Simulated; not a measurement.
# OH2, B3LYP: a self-consistent calculation at fixed positions

Program: an electronic-structure code (development build), plane waves with its own PAW datasets. The system is an isolated atom, molecule or cluster in a periodic box.

## Input

Lengths are in Å, energies in eV and positions fractional. Keys for the starting density, mixing and convergence are left out.

```yaml
crystal:
  lattice:
    - [12.941578, 0.0, 0.0]
    - [0.0, 11.999854, 0.0]
    - [0.0, 0.0, 12.753792]
  atoms:
    - { symbol: O, position: [0.528332113, 0.500163517, 0.472124168] }
    - { symbol: H, position: [0.547548055, 0.487959458, 0.540886174] }
    - { symbol: H, position: [0.452451945, 0.512040542, 0.459113826] }
kpoints:
  mp_grid: { grid: [1, 1, 1], shift: [0, 0, 0] }
magnetization:
  spin_polarized: false
scf:
  occupations: { method: cold, width: 0.1615 }
hamiltonian:
  pseudopotentials: { kind: paw }
  xc: b3lyp
basis:
  ecutwfc: 420
```

## Result

- Free energy: -601.3984 eV per cell, -200.4661 eV per atom (its zero depends on the PAW datasets)
- Valence electrons: 8
- k-points at the start of the run: 1
- Spin: not polarised

Electrons near each atom are the smooth valence density's integral over a sphere (radii in Å: O 0.95, H 0.66). The spheres may overlap, only waves up to 11 Å⁻¹ are summed, and the values aren't ionic charges.

| Atom | Electrons |
|---|---|
| O 1 | 5.98 |
| H 2 | 1.17 |
| H 3 | 0.94 |

Long-wave Fourier components of the smooth valence density, as its integral over the cell times exp(-iG·r), in electrons:

| h k l | d, Å | Re | Im |
|---|---|---|---|
| 1 0 0 | 12.942 | -7.68 | 1.16 |
| 0 0 1 | 12.754 | -7.69 | -1.14 |
| 0 1 0 | 12.000 | -7.78 | 0.01 |
| 1 0 1 | 9.084 | 7.51 | -0.02 |
| 1 0 -1 | 9.084 | 7.25 | -2.21 |
| 1 1 0 | 8.799 | 7.49 | -1.13 |
| 1 -1 0 | 8.799 | 7.45 | -1.12 |
| 0 1 1 | 8.740 | 7.50 | 1.10 |
| 0 1 -1 | 8.740 | 7.46 | -1.12 |
| 1 1 1 | 7.243 | -7.34 | 0.02 |
| 1 1 -1 | 7.243 | -7.06 | 2.16 |
| 1 -1 1 | 7.243 | -7.27 | 0.01 |
| 1 -1 -1 | 7.243 | -7.06 | 2.14 |
| 2 0 0 | 6.471 | 6.79 | -2.14 |

This state isn't known to be the ground state.
